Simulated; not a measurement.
# ThAs, r2SCAN: a self-consistent calculation at fixed positions

Program: an electronic-structure code (development build), plane waves with its own PAW datasets. The cell is strained, with displaced atoms. It was generated, and needn't be a real material.

## Input

Lengths are in Å, energies in eV and positions fractional. Keys for the starting density, mixing and convergence are left out.

```yaml
crystal:
  lattice:
    - [0.023314, 3.085836, 3.116282]
    - [3.045141, 0.027215, 3.112381]
    - [2.997059, 3.033854, 0.075297]
  atoms:
    - { symbol: Th, position: [0.00703, 0.986752, 0.006906] }
    - { symbol: As, position: [0.499396, 0.502357, 0.506514] }
kpoints:
  mp_grid: { grid: [5, 5, 5], shift: [0.5, 0.0, 0.0] }
magnetization:
  spin_polarized: false
scf:
  occupations: { method: cold, width: 0.1565 }
  lower_state_search: "off"
hamiltonian:
  pseudopotentials: { kind: paw }
  xc: r2scan
basis:
  ecutwfc: 500
```

## Result

- Free energy: -18112.2944 eV per cell, -9056.1472 eV per atom (its zero depends on the PAW datasets)
- Energy extrapolated to zero smearing: -18112.2935 eV per cell
- Valence electrons: 27
- k-points at the start of the run: 63
- Spin: not polarised

Electrons near each atom are the smooth valence density's integral over a sphere (radii in Å: Th 1.40, As 1.40). The spheres may overlap, only waves up to 11 Å⁻¹ are summed, and the values aren't ionic charges.

| Atom | Electrons |
|---|---|
| Th 1 | 8.46 |
| As 2 | 14.32 |

Long-wave Fourier components of the smooth valence density, as its integral over the cell times exp(-iG·r), in electrons:

| h k l | d, Å | Re | Im |
|---|---|---|---|
| 1 1 1 | 3.562 | -6.14 | 0.56 |
| 1 0 0 | 3.526 | -6.16 | -0.27 |
| 0 1 0 | 3.521 | -6.19 | 0.59 |
| 0 0 1 | 3.447 | -6.19 | 0.24 |
| 1 1 0 | 3.075 | 14.2 | 0.04 |
| 1 0 1 | 3.045 | 14.1 | -0.72 |
| 0 1 1 | 3.009 | 13.9 | -0.41 |
| 2 1 1 | 2.193 | 9.38 | -0.45 |
| 1 2 1 | 2.176 | 9.25 | -0.40 |
| 1 -1 0 | 2.150 | 9.09 | -0.04 |
| 0 1 -1 | 2.136 | 9.02 | 0.38 |
| 1 1 2 | 2.131 | 8.95 | -0.77 |
| 1 0 -1 | 2.126 | 8.95 | 0.34 |
| 2 2 1 | 1.873 | -5.84 | 0.44 |

This state isn't known to be the ground state.
